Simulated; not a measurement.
# Br9Sb2Rb3, r2SCAN: a self-consistent calculation at fixed positions

Program: an electronic-structure code (development build), plane waves with its own PAW datasets. The cell matches entry 1537135 of the Crystallography Open Database, at 0.961 times its volume per atom.

## Input

Lengths are in Å, energies in eV and positions fractional. Keys for the starting density, mixing and convergence are left out.

```yaml
crystal:
  lattice:
    - [7.83425526, 0.0, 0.0]
    - [-3.91712763, 6.78466834, 0.0]
    - [0.0, 0.0, 9.58978368]
  atoms:
    - { symbol: Br, position: [0.5, 0.5, 0.0] }
    - { symbol: Br, position: [0.5, 0.0, 0.0] }
    - { symbol: Br, position: [0.0, 0.5, 0.0] }
    - { symbol: Sb, position: [0.6667, 0.3333, 0.185] }
    - { symbol: Sb, position: [0.3333, 0.6667, 0.815] }
    - { symbol: Rb, position: [0.6667, 0.3333, 0.672] }
    - { symbol: Rb, position: [0.3333, 0.6667, 0.328] }
    - { symbol: Rb, position: [0.0, 0.0, 0.0] }
    - { symbol: Br, position: [0.178, 0.822, 0.658] }
    - { symbol: Br, position: [0.178, 0.356, 0.658] }
    - { symbol: Br, position: [0.644, 0.822, 0.658] }
    - { symbol: Br, position: [0.822, 0.178, 0.342] }
    - { symbol: Br, position: [0.356, 0.178, 0.342] }
    - { symbol: Br, position: [0.822, 0.644, 0.342] }
kpoints:
  mp_grid: { grid: [3, 3, 2], shift: [0.0, 0.0, 0.5] }
magnetization:
  spin_polarized: false
scf:
  occupations: { method: fermi_dirac }
hamiltonian:
  pseudopotentials: { kind: paw }
  xc: r2scan
basis:
  ecutwfc: 500
```

## Result

- Free energy: -47985.6900 eV per cell, -3427.5493 eV per atom (its zero depends on the PAW datasets)
- Energy extrapolated to zero smearing: -47985.6900 eV per cell
- Valence electrons: 120
- k-points at the start of the run: 6
- Spin: not polarised

Electrons near each atom are the smooth valence density's integral over a sphere (radii in Å: Br 1.40, Sb 1.40, Rb 1.40). The spheres may overlap, only waves up to 11 Å⁻¹ are summed, and the values aren't ionic charges.

| Atom | Electrons |
|---|---|
| Br 1 | 6.12 |
| Br 2 | 6.12 |
| Br 3 | 6.12 |
| Sb 4 | 12.95 |
| Sb 5 | 12.95 |
| Rb 6 | 7.43 |
| Rb 7 | 7.43 |
| Rb 8 | 7.42 |
| Br 9 | 6.12 |
| Br 10 | 6.12 |
| Br 11 | 6.12 |
| Br 12 | 6.12 |
| Br 13 | 6.12 |
| Br 14 | 6.12 |

Long-wave Fourier components of the smooth valence density, as its integral over the cell times exp(-iG·r), in electrons:

| h k l | d, Å | Re | Im |
|---|---|---|---|
| 0 0 1 | 9.590 | 9.74 | 0.00 |
| 0 1 0 | 6.785 | -16.0 | 0.00 |
| 1 0 0 | 6.785 | -16.0 | 0.00 |
| 1 -1 0 | 6.785 | -16.0 | 0.00 |
| 0 1 1 | 5.539 | -20.3 | 0.00 |
| 0 1 -1 | 5.539 | 16.5 | 0.00 |
| 1 0 1 | 5.539 | 16.5 | 0.00 |
| 1 0 -1 | 5.539 | -20.3 | 0.00 |
| 1 -1 1 | 5.539 | -20.3 | 0.00 |
| 1 -1 -1 | 5.539 | 16.5 | 0.00 |
| 0 0 2 | 4.795 | -13.6 | 0.00 |
| 1 1 0 | 3.917 | 25.0 | 0.00 |
| 1 -2 0 | 3.917 | 25.0 | 0.00 |
| 2 -1 0 | 3.917 | 25.0 | 0.00 |

This state isn't known to be the ground state.
